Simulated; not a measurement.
# V2N2, r2SCAN: a self-consistent calculation at fixed positions

Program: an electronic-structure code (development build), plane waves with its own PAW datasets. The cell is a known structure type with other elements put in, at an estimated volume. It was generated, and needn't be a real material.

## Input

Lengths are in Å, energies in eV and positions fractional. Keys for the starting density, mixing and convergence are left out.

```yaml
crystal:
  lattice:
    - [0.0, 2.129115, 2.129115]
    - [4.25823, 0.0, 4.25823]
    - [2.129115, 2.129115, 0.0]
  atoms:
    - { symbol: V, position: [0.0, 0.0, 0.0], spin: 2.0 }
    - { symbol: V, position: [0.0, 0.5, 0.0], spin: 2.0 }
    - { symbol: "N", position: [0.5, 0.25, 0.5] }
    - { symbol: "N", position: [0.5, 0.75, 0.5] }
kpoints:
  mp_grid: { grid: [7, 4, 7], shift: [0.0, 0.5, 0.0] }
magnetization:
  spin_polarized: true
scf:
  occupations: { method: gaussian, width: 0.0404 }
hamiltonian:
  pseudopotentials: { kind: paw }
  xc: r2scan
basis:
  ecutwfc: 500
```

## Result

- Free energy: -6608.4800 eV per cell, -1652.1200 eV per atom (its zero depends on the PAW datasets)
- Energy extrapolated to zero smearing: -6608.4790 eV per cell
- Valence electrons: 36
- k-points at the start of the run: 98 (the crystal's symmetry wasn't imposed)
- Spin: collinear
- Total spin moment of the cell: about 0.0 μB

Electrons near each atom are the smooth valence density's integral over a sphere (radii in Å: V 1.40, N 1.02). The spheres may overlap, only waves up to 11 Å⁻¹ are summed, and the values aren't ionic charges. The spin moments are the program's own, from other spheres that don't overlap.

| Atom | Electrons | Spin moment, μB |
|---|---|---|
| V 1 | 12.60 | -1.35 |
| V 2 | 12.60 | 1.35 |
| N 3 | 5.01 | 0.00 |
| N 4 | 5.01 | 0.00 |

Long-wave Fourier components of the smooth valence density, as its integral over the cell times exp(-iG·r), in electrons:

| h k l | d, Å | Re | Im |
|---|---|---|---|
| 0 0 1 | 2.458 | 8.46 | 0.00 |
| 0 2 0 | 2.458 | 8.51 | 0.00 |
| 1 0 0 | 2.458 | 8.46 | 0.00 |
| 1 2 1 | 2.458 | 8.45 | 0.00 |
| 0 2 1 | 2.129 | 16.9 | 0.00 |
| 1 0 1 | 2.129 | 16.9 | 0.00 |
| 1 2 0 | 2.129 | 16.9 | 0.00 |
| 1 4 1 | 1.506 | 9.63 | 0.00 |
| 2 2 1 | 1.506 | 9.51 | 0.00 |
| 0 2 -1 | 1.506 | 9.69 | 0.00 |
| 1 0 -1 | 1.506 | 9.55 | 0.00 |
| 1 2 2 | 1.506 | 9.51 | 0.00 |
| 1 -2 0 | 1.506 | 9.69 | 0.00 |
| 0 2 2 | 1.284 | 4.13 | 0.00 |

This state isn't known to be the ground state.
